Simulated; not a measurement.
# Se2LuTe, r2SCAN: a self-consistent calculation at fixed positions

Program: an electronic-structure code (development build), plane waves with its own PAW datasets. The cell is a known structure type with other elements put in, then strained and with its atoms displaced. It was generated, and needn't be a real material.

## Input

Lengths are in Å, energies in eV and positions fractional. Keys for the starting density, mixing and convergence are left out.

```yaml
crystal:
  lattice:
    - [4.059055, -0.020883, 0.021369]
    - [-2.047613, 3.546986, -0.017705]
    - [0.052791, -2.373145, 7.760517]
  atoms:
    - { symbol: Se, position: [0.202855, 0.447989, 0.690551] }
    - { symbol: Se, position: [0.760918, 0.5458, 0.30053] }
    - { symbol: Lu, position: [0.503853, 0.042768, 0.492176] }
    - { symbol: Te, position: [0.99466, 0.003727, 0.008351] }
kpoints:
  mp_grid: { grid: [5, 5, 3], shift: [0.0, 0.5, 0.5] }
magnetization:
  spin_polarized: false
scf:
  occupations: { method: gaussian, width: 0.0798 }
  lower_state_search: "off"
hamiltonian:
  pseudopotentials: { kind: paw }
  xc: r2scan
basis:
  ecutwfc: 500
```

## Result

- Free energy: -32697.7220 eV per cell, -8174.4305 eV per atom (its zero depends on the PAW datasets)
- Energy extrapolated to zero smearing: -32697.7132 eV per cell
- Valence electrons: 73
- k-points at the start of the run: 38
- Spin: not polarised

Electrons near each atom are the smooth valence density's integral over a sphere (radii in Å: Se 1.40, Lu 1.40, Te 1.40). The spheres may overlap, only waves up to 11 Å⁻¹ are summed, and the values aren't ionic charges.

| Atom | Electrons |
|---|---|
| Se 1 | 15.06 |
| Se 2 | 15.08 |
| Lu 3 | 22.84 |
| Te 4 | 13.79 |

Long-wave Fourier components of the smooth valence density, as its integral over the cell times exp(-iG·r), in electrons:

| h k l | d, Å | Re | Im |
|---|---|---|---|
| 0 0 1 | 7.755 | -18.8 | -2.16 |
| 0 0 2 | 3.878 | 11.4 | -0.36 |
| 0 1 -1 | 3.498 | -6.23 | 6.12 |
| 1 -1 0 | 3.490 | -4.57 | -3.61 |
| 1 0 0 | 3.469 | -3.77 | 1.29 |
| 1 -1 1 | 3.394 | 4.95 | 2.55 |
| 0 1 0 | 3.380 | 5.45 | -5.56 |
| 1 0 -1 | 3.349 | 5.26 | -2.45 |
| 0 1 -2 | 3.027 | 45.7 | -6.16 |
| 1 0 1 | 3.011 | 45.1 | 2.91 |
| 1 -1 -1 | 3.007 | 45.5 | 5.64 |
| 1 -1 2 | 2.830 | 4.40 | -4.32 |
| 0 1 1 | 2.810 | 5.38 | 3.57 |
| 1 0 -2 | 2.790 | 2.49 | 3.82 |

This state isn't known to be the ground state.
